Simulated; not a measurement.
# B6Th, r2SCAN: a self-consistent calculation at fixed positions

Program: an electronic-structure code (development build), plane waves with its own PAW datasets. The cell is strained, with displaced atoms. It was generated, and needn't be a real material.

## Input

Lengths are in Å, energies in eV and positions fractional. Keys for the starting density, mixing and convergence are left out.

```yaml
crystal:
  lattice:
    - [4.141844, 0.004296, 0.014984]
    - [0.004296, 4.125207, -0.015548]
    - [0.014984, -0.015548, 4.181527]
  atoms:
    - { symbol: B, position: [0.181569, 0.49646, 0.494477] }
    - { symbol: B, position: [0.492889, 0.203753, 0.508073] }
    - { symbol: B, position: [0.799696, 0.517526, 0.498437] }
    - { symbol: B, position: [0.497229, 0.808808, 0.506145] }
    - { symbol: B, position: [0.494816, 0.490334, 0.191859] }
    - { symbol: B, position: [0.502578, 0.500277, 0.803916] }
    - { symbol: Th, position: [0.996919, 0.008321, 0.98028] }
kpoints:
  mp_grid: { grid: [4, 4, 4], shift: [0.5, 0.5, 0.5] }
magnetization:
  spin_polarized: false
scf:
  occupations: { method: fermi_dirac }
  lower_state_search: "off"
hamiltonian:
  pseudopotentials: { kind: paw }
  xc: r2scan
basis:
  ecutwfc: 500
```

## Result

- Free energy: -14187.2562 eV per cell, -2026.7509 eV per atom (its zero depends on the PAW datasets)
- Energy extrapolated to zero smearing: -14187.2030 eV per cell
- Valence electrons: 30
- k-points at the start of the run: 32
- Spin: not polarised

Electrons near each atom are the smooth valence density's integral over a sphere (radii in Å: B 1.15, Th 1.40). The spheres may overlap, only waves up to 11 Å⁻¹ are summed, and the values aren't ionic charges.

| Atom | Electrons |
|---|---|
| B 1 | 3.55 |
| B 2 | 3.62 |
| B 3 | 3.65 |
| B 4 | 3.54 |
| B 5 | 3.51 |
| B 6 | 3.60 |
| Th 7 | 8.50 |

Long-wave Fourier components of the smooth valence density, as its integral over the cell times exp(-iG·r), in electrons:

| h k l | d, Å | Re | Im |
|---|---|---|---|
| 0 0 1 | 4.181 | -0.45 | 0.93 |
| 1 0 0 | 4.142 | -0.34 | 0.05 |
| 0 1 0 | 4.125 | -0.50 | -0.33 |
| 1 0 1 | 2.953 | 4.28 | 0.37 |
| 0 1 -1 | 2.948 | 4.52 | -0.87 |
| 1 0 -1 | 2.932 | 4.42 | -0.21 |
| 1 1 0 | 2.926 | 4.14 | -0.03 |
| 0 1 1 | 2.926 | 4.35 | 0.24 |
| 1 -1 0 | 2.920 | 4.58 | 0.02 |
| 1 -1 1 | 2.406 | 4.10 | 0.54 |
| 1 1 -1 | 2.397 | 4.24 | -0.31 |
| 1 1 1 | 2.397 | 4.49 | 0.24 |
| 1 -1 -1 | 2.382 | 3.95 | -0.01 |
| 0 0 2 | 2.091 | 2.89 | 0.23 |

This state isn't known to be the ground state.
